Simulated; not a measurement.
# SbMg, HSE06: a self-consistent calculation at fixed positions

Program: an electronic-structure code (development build), plane waves with its own PAW datasets. The cell is a known structure type with other elements put in, at an estimated volume. It was generated, and needn't be a real material.

## Input

Lengths are in Å, energies in eV and positions fractional. Keys for the starting density, mixing and convergence are left out.

```yaml
crystal:
  lattice:
    - [0.0, 2.893844, 2.893844]
    - [2.893844, 0.0, 2.893844]
    - [2.893844, 2.893844, 0.0]
  atoms:
    - { symbol: Sb, position: [0.0, 0.0, 0.0] }
    - { symbol: Mg, position: [0.5, 0.5, 0.5] }
kpoints:
  mp_grid: { grid: [3, 3, 3], shift: [0, 0, 0] }
magnetization:
  spin_polarized: false
scf:
  occupations: { method: fermi_dirac }
hamiltonian:
  pseudopotentials: { kind: paw }
  xc: hse06
basis:
  ecutwfc: 420
```

## Result

The hybrid ran on the mesh above. Its free energy and density were then corrected to a 5×5×5 mesh, by adding the change that a PBE run showed between the two meshes.

- Free energy: -8413.1608 eV per cell, -4206.5804 eV per atom (its zero depends on the PAW datasets)
- Valence electrons: 25
- k-points at the start of the run: 4
- Spin: not polarised

Electrons near each atom are the smooth valence density's integral over a sphere (radii in Å: Sb 1.40, Mg 1.40). The spheres may overlap, only waves up to 11 Å⁻¹ are summed, and the values aren't ionic charges.

| Atom | Electrons |
|---|---|
| Sb 1 | 13.14 |
| Mg 2 | 8.92 |

Long-wave Fourier components of the smooth valence density, as its integral over the cell times exp(-iG·r), in electrons:

| h k l | d, Å | Re | Im |
|---|---|---|---|
| 0 0 1 | 3.341 | 2.29 | 0.00 |
| 0 1 0 | 3.341 | 2.29 | 0.00 |
| 1 0 0 | 3.341 | 2.29 | 0.00 |
| 1 1 1 | 3.341 | 2.29 | 0.00 |
| 0 1 1 | 2.894 | 15.5 | 0.00 |
| 1 0 1 | 2.894 | 15.5 | 0.00 |
| 1 1 0 | 2.894 | 15.5 | 0.00 |
| 0 1 -1 | 2.046 | 11.8 | 0.00 |
| 1 0 -1 | 2.046 | 11.8 | 0.00 |
| 1 1 2 | 2.046 | 11.8 | 0.00 |
| 1 2 1 | 2.046 | 11.8 | 0.00 |
| 1 -1 0 | 2.046 | 11.8 | 0.00 |
| 2 1 1 | 2.046 | 11.8 | 0.00 |
| 0 1 2 | 1.745 | -0.36 | 0.00 |

This state isn't known to be the ground state.
